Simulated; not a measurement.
# BRh3Dy, PBEsol: a self-consistent calculation at fixed positions

Program: an electronic-structure code (development build), plane waves with its own PAW datasets. The cell is a slab in vacuum. It was generated, and needn't be a real material.

## Input

Lengths are in Å, energies in eV and positions fractional. Keys for the starting density, mixing and convergence are left out.

```yaml
crystal:
  lattice:
    - [4.226403, 0.0, 0.0]
    - [-0.108995, 4.231621, 0.0]
    - [0.0, 0.0, 19.28608465]
  atoms:
    - { symbol: B, position: [0.468111, 0.486693, 0.55518848] }
    - { symbol: Rh, position: [0.507538, 0.498046, 0.45060388] }
    - { symbol: Rh, position: [0.956454, 0.497337, 0.55797739] }
    - { symbol: Rh, position: [0.484326, 0.972678, 0.55926772] }
    - { symbol: Dy, position: [0.03967, 0.018001, 0.44073228] }
kpoints:
  mp_grid: { grid: [4, 4, 1], shift: [0.5, 0.5, 0.0] }
magnetization:
  spin_polarized: false
scf:
  occupations: { method: fermi_dirac }
  lower_state_search: "off"
hamiltonian:
  pseudopotentials: { kind: paw }
  xc: pbesol
efield:
  axis: 3
  dipole_correction: true
  amplitude: 0.169
basis:
  ecutwfc: 420
```

## Result

- Free energy: -29659.7921 eV per cell, -5931.9584 eV per atom (its zero depends on the PAW datasets)
- Energy extrapolated to zero smearing: -29659.3154 eV per cell
- Valence electrons: 74
- k-points at the start of the run: 8
- Spin: not polarised

Electrons near each atom are the smooth valence density's integral over a sphere (radii in Å: B 1.15, Rh 1.40, Dy 1.40). The spheres may overlap, only waves up to 11 Å⁻¹ are summed, and the values aren't ionic charges.

| Atom | Electrons |
|---|---|
| B 1 | 3.18 |
| Rh 2 | 16.26 |
| Rh 3 | 16.22 |
| Rh 4 | 16.20 |
| Dy 5 | 17.87 |

Long-wave Fourier components of the smooth valence density, as its integral over the cell times exp(-iG·r), in electrons:

| h k l | d, Å | Re | Im |
|---|---|---|---|
| 0 0 1 | 19.286 | -68.4 | 0.81 |
| 0 0 2 | 9.643 | 53.2 | -1.32 |
| 0 0 3 | 6.429 | -32.0 | 1.24 |
| 0 0 4 | 4.822 | 9.26 | -0.52 |
| 0 1 0 | 4.232 | -0.30 | -0.01 |
| 1 0 0 | 4.225 | -0.87 | -1.26 |
| 0 1 1 | 4.133 | -0.81 | -2.02 |
| 0 1 -1 | 4.133 | 1.91 | 2.05 |
| 1 0 1 | 4.127 | -0.83 | -1.02 |
| 1 0 -1 | 4.127 | 2.82 | 3.31 |
| 0 1 2 | 3.875 | 1.22 | 3.55 |
| 0 1 -2 | 3.875 | -3.70 | -3.61 |
| 1 0 2 | 3.870 | 1.94 | 2.94 |
| 1 0 -2 | 3.870 | -4.69 | -4.60 |

This state isn't known to be the ground state.
